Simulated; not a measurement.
# I6Ru2, a composed functional: a self-consistent calculation at fixed positions

Program: an electronic-structure code (development build), plane waves with its own PAW datasets. The cell is a known structure type with other elements put in, at an estimated volume. It was generated, and needn't be a real material.

## Input

Lengths are in Å, energies in eV and positions fractional. Keys for the starting density, mixing and convergence are left out.

```yaml
crystal:
  lattice:
    - [7.159277, 0.0, 0.0]
    - [-3.579638, 6.200121, 0.0]
    - [0.0, 0.0, 6.607574]
  atoms:
    - { symbol: I, position: [0.31, 0.0, 0.25] }
    - { symbol: I, position: [0.31, 0.31, 0.75] }
    - { symbol: I, position: [0.0, 0.31, 0.25] }
    - { symbol: I, position: [0.69, 0.0, 0.75] }
    - { symbol: I, position: [0.69, 0.69, 0.25] }
    - { symbol: I, position: [0.0, 0.69, 0.75] }
    - { symbol: Ru, position: [0.0, 0.0, 0.0] }
    - { symbol: Ru, position: [0.0, 0.0, 0.5] }
kpoints:
  mp_grid: { grid: [3, 3, 3], shift: [0.0, 0.0, 0.5] }
magnetization:
  spin_polarized: false
scf:
  occupations: { method: fermi_dirac }
  lower_state_search: "off"
hamiltonian:
  pseudopotentials: { kind: paw }
  xc: { exchange: r2scan, correlation: pbe }
basis:
  ecutwfc: 500
```

## Result

- Free energy: -56946.8941 eV per cell, -7118.3618 eV per atom (its zero depends on the PAW datasets)
- Energy extrapolated to zero smearing: -56946.7580 eV per cell
- Valence electrons: 134
- k-points at the start of the run: 6
- Spin: not polarised

Electrons near each atom are the smooth valence density's integral over a sphere (radii in Å: I 1.40, Ru 1.40). The spheres may overlap, only waves up to 11 Å⁻¹ are summed, and the values aren't ionic charges.

| Atom | Electrons |
|---|---|
| I 1 | 15.07 |
| I 2 | 15.07 |
| I 3 | 15.07 |
| I 4 | 15.07 |
| I 5 | 15.07 |
| I 6 | 15.07 |
| Ru 7 | 14.85 |
| Ru 8 | 14.85 |

Long-wave Fourier components of the smooth valence density, as its integral over the cell times exp(-iG·r), in electrons:

| h k l | d, Å | Re | Im |
|---|---|---|---|
| 0 1 0 | 6.200 | 35.7 | 0.00 |
| 1 0 0 | 6.200 | 35.7 | 0.00 |
| 1 -1 0 | 6.200 | 35.7 | 0.00 |
| 1 1 0 | 3.580 | -11.7 | 0.00 |
| 1 -2 0 | 3.580 | -11.7 | 0.00 |
| 2 -1 0 | 3.580 | -11.7 | 0.00 |
| 0 0 2 | 3.304 | -44.8 | 0.00 |
| 1 1 1 | 3.147 | -53.3 | 0.00 |
| 1 1 -1 | 3.147 | 53.3 | 0.00 |
| 1 -2 1 | 3.147 | -53.3 | 0.00 |
| 1 -2 -1 | 3.147 | 53.3 | 0.00 |
| 2 -1 1 | 3.147 | 53.3 | 0.00 |
| 2 -1 -1 | 3.147 | -53.3 | 0.00 |
| 0 2 0 | 3.100 | 9.78 | 0.00 |

This state isn't known to be the ground state.
